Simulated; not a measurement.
# Se2Cr, BLYP: a self-consistent calculation at fixed positions

Program: an electronic-structure code (development build), plane waves with its own PAW datasets. The cell matches entry 4342498 of the Crystallography Open Database, at 1.020 times its volume per atom.

## Input

Lengths are in Å, energies in eV and positions fractional. Keys for the starting density, mixing and convergence are left out.

```yaml
crystal:
  lattice:
    - [3.10532643, 1.81438026, 0.0]
    - [3.10532643, -1.81438026, 0.0]
    - [1.05011919, 0.0, -11.49880159]
  atoms:
    - { symbol: Se, position: [0.3142, 0.3142, 0.124] }
    - { symbol: Se, position: [0.6858, 0.6858, 0.876] }
    - { symbol: Cr, position: [0.0, 0.0, 0.0] }
kpoints:
  mp_grid: { grid: [6, 6, 2], shift: [0.0, 0.0, 0.5] }
magnetization:
  spin_polarized: false
scf:
  occupations: { method: gaussian, width: 0.0438 }
  lower_state_search: "off"
hamiltonian:
  pseudopotentials: { kind: paw }
  xc: blyp
basis:
  ecutwfc: 420
```

## Result

- Free energy: -14345.6470 eV per cell, -4781.8823 eV per atom (its zero depends on the PAW datasets)
- Energy extrapolated to zero smearing: -14345.6445 eV per cell
- Valence electrons: 46
- k-points at the start of the run: 21
- Spin: not polarised

Electrons near each atom are the smooth valence density's integral over a sphere (radii in Å: Se 1.40, Cr 1.40). The spheres may overlap, only waves up to 11 Å⁻¹ are summed, and the values aren't ionic charges.

| Atom | Electrons |
|---|---|
| Se 1 | 14.97 |
| Se 2 | 14.97 |
| Cr 3 | 13.36 |

Long-wave Fourier components of the smooth valence density, as the integral over the cell of the density times exp(-iG·r), in electrons:

| h k l | d, Å | Re | Im |
|---|---|---|---|
| 0 0 1 | 11.499 | 35.6 | 0.00 |
| 0 0 2 | 5.749 | 12.6 | 0.00 |
| 0 0 3 | 3.833 | -6.48 | 0.00 |
| 0 1 0 | 3.130 | 0.85 | 0.00 |
| 1 0 0 | 3.130 | 0.85 | 0.00 |
| 1 1 0 | 3.092 | -5.80 | 0.00 |
| 1 1 1 | 3.057 | 9.81 | 0.00 |
| 0 1 1 | 3.056 | -10.9 | 0.00 |
| 1 0 1 | 3.056 | -10.9 | 0.00 |
| 0 1 -1 | 2.985 | 17.3 | 0.00 |
| 1 0 -1 | 2.985 | 17.3 | 0.00 |
| 1 1 -1 | 2.921 | -12.2 | 0.00 |
| 0 0 4 | 2.875 | -12.1 | 0.00 |
| 1 1 2 | 2.833 | 23.9 | 0.00 |

This state isn't known to be the ground state. Spin polarisation was switched off, and a magnetic state may lie much lower.
